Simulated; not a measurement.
# ZnSbLi2, PBE: a self-consistent calculation at fixed positions

Program: an electronic-structure code (development build), plane waves with its own PAW datasets. The cell is a known structure type with other elements put in, at an estimated volume, with no exact symmetry. It was generated, and needn't be a real material.

## Input

Lengths are in Å, energies in eV and positions fractional. Keys for the starting density, mixing and convergence are left out.

```yaml
crystal:
  lattice:
    - [-0.05803351, 3.2376346, 3.24367431]
    - [3.08738048, -0.07623229, 3.2618731]
    - [3.07955868, 3.24801158, -0.06841049]
  atoms:
    - { symbol: Zn, position: [0.839045, 0.734612, 0.720263] }
    - { symbol: Sb, position: [0.502291, 0.469719, 0.587041] }
    - { symbol: Li, position: [0.037322, 0.023816, 0.978055] }
    - { symbol: Li, position: [0.287523, 0.24369, 0.271775] }
kpoints:
  mp_grid: { grid: [5, 5, 5], shift: [0.0, 0.5, 0.0] }
magnetization:
  spin_polarized: false
scf:
  occupations: { method: fermi_dirac, width: 0.0355 }
  lower_state_search: "off"
hamiltonian:
  pseudopotentials: { kind: paw }
  xc: pbe
basis:
  ecutwfc: 420
```

## Result

- Free energy: -10213.4754 eV per cell, -2553.3689 eV per atom (its zero depends on the PAW datasets)
- Energy extrapolated to zero smearing: -10213.4712 eV per cell
- Valence electrons: 33
- k-points at the start of the run: 63
- Spin: not polarised

Electrons near each atom are the smooth valence density's integral over a sphere (radii in Å: Zn 1.40, Sb 1.40, Li 1.40). The spheres may overlap, only waves up to 11 Å⁻¹ are summed, and the values aren't ionic charges.

| Atom | Electrons |
|---|---|
| Zn 1 | 11.31 |
| Sb 2 | 13.27 |
| Li 3 | 2.73 |
| Li 4 | 2.85 |

Long-wave Fourier components of the smooth valence density, as its integral over the cell times exp(-iG·r), in electrons:

| h k l | d, Å | Re | Im |
|---|---|---|---|
| 0 1 0 | 3.760 | -9.11 | 4.97 |
| 0 0 1 | 3.747 | -8.89 | 12.9 |
| 1 0 0 | 3.736 | -3.91 | 5.56 |
| 1 1 1 | 3.645 | -9.48 | -3.74 |
| 1 1 0 | 3.286 | 1.38 | 5.30 |
| 1 0 1 | 3.280 | -0.02 | -1.31 |
| 0 1 1 | 3.112 | 0.35 | -5.46 |
| 0 1 -1 | 2.353 | 15.5 | 3.86 |
| 2 1 1 | 2.291 | 13.8 | -9.40 |
| 1 -1 0 | 2.281 | 15.3 | -6.24 |
| 1 0 -1 | 2.278 | 14.0 | -2.10 |
| 1 2 1 | 2.241 | 16.3 | -3.48 |
| 1 1 2 | 2.234 | 13.8 | -6.68 |
| 1 -1 1 | 1.991 | -0.49 | 8.32 |

This state isn't known to be the ground state.
